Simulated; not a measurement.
# Ag2Ga2Se4, a composed functional: a self-consistent calculation at fixed positions

Program: an electronic-structure code (development build), plane waves with its own PAW datasets. The cell is a known structure type with other elements put in, then strained and with its atoms displaced. It was generated, and needn't be a real material.

## Input

Lengths are in Å, energies in eV and positions fractional. Keys for the starting density, mixing and convergence are left out.

```yaml
crystal:
  lattice:
    - [-0.003037, -0.047024, 6.176275]
    - [3.887717, -3.939372, 3.115738]
    - [3.927245, 3.975864, -3.11955]
  atoms:
    - { symbol: Ag, position: [0.242835, 0.009909, 0.031767] }
    - { symbol: Ag, position: [0.716928, 0.022327, 0.982164] }
    - { symbol: Ga, position: [0.775225, 0.493639, 0.497456] }
    - { symbol: Ga, position: [0.254151, 0.507855, 0.517647] }
    - { symbol: Se, position: [0.633956, 0.519422, 0.806825] }
    - { symbol: Se, position: [0.161725, 0.13493, 0.484906] }
    - { symbol: Se, position: [0.353442, 0.509203, 0.194129] }
    - { symbol: Se, position: [0.833397, 0.815664, 0.499377] }
kpoints:
  mp_grid: { grid: [4, 3, 3], shift: [0.5, 0.5, 0.0] }
magnetization:
  spin_polarized: false
scf:
  occupations: { method: gaussian, width: 0.0115 }
  lower_state_search: "off"
hamiltonian:
  pseudopotentials: { kind: paw }
  xc: { exchange: { slater: 0.61, rpbe: 0.39 }, correlation: pbesol }
basis:
  ecutwfc: 420
```

## Result

- Free energy: -44034.8853 eV per cell, -5504.3607 eV per atom (its zero depends on the PAW datasets)
- Energy extrapolated to zero smearing: -44034.8853 eV per cell
- Valence electrons: 128
- k-points at the start of the run: 18
- Spin: not polarised

Electrons near each atom are the smooth valence density's integral over a sphere (radii in Å: Ag 1.40, Ga 1.40, Se 1.40). The spheres may overlap, only waves up to 11 Å⁻¹ are summed, and the values aren't ionic charges.

| Atom | Electrons |
|---|---|
| Ag 1 | 17.74 |
| Ag 2 | 17.73 |
| Ga 3 | 12.42 |
| Ga 4 | 12.39 |
| Se 5 | 15.12 |
| Se 6 | 14.94 |
| Se 7 | 15.02 |
| Se 8 | 15.10 |

Long-wave Fourier components of the smooth valence density, as the integral over the cell of the density times exp(-iG·r), in electrons:

| h k l | d, Å | Re | Im |
|---|---|---|---|
| 0 0 1 | 5.570 | -8.20 | -1.79 |
| 0 1 0 | 5.519 | -2.78 | 1.61 |
| 1 1 -1 | 4.894 | 4.23 | 2.45 |
| 1 0 -1 | 4.847 | 0.31 | 1.54 |
| 1 1 0 | 4.843 | 2.81 | -2.89 |
| 1 0 0 | 4.823 | -4.47 | -0.92 |
| 0 1 -1 | 3.934 | 29.0 | -1.46 |
| 0 1 1 | 3.907 | 25.6 | -7.33 |
| 2 1 -1 | 3.088 | 0.91 | 0.43 |
| 1 1 -2 | 3.081 | -29.1 | 0.91 |
| 1 0 -2 | 3.063 | 40.5 | 1.46 |
| 1 2 -1 | 3.063 | 36.5 | 4.26 |
| 1 0 1 | 3.044 | -38.8 | -2.07 |
| 1 2 0 | 3.044 | -34.0 | -5.14 |

This state isn't known to be the ground state.
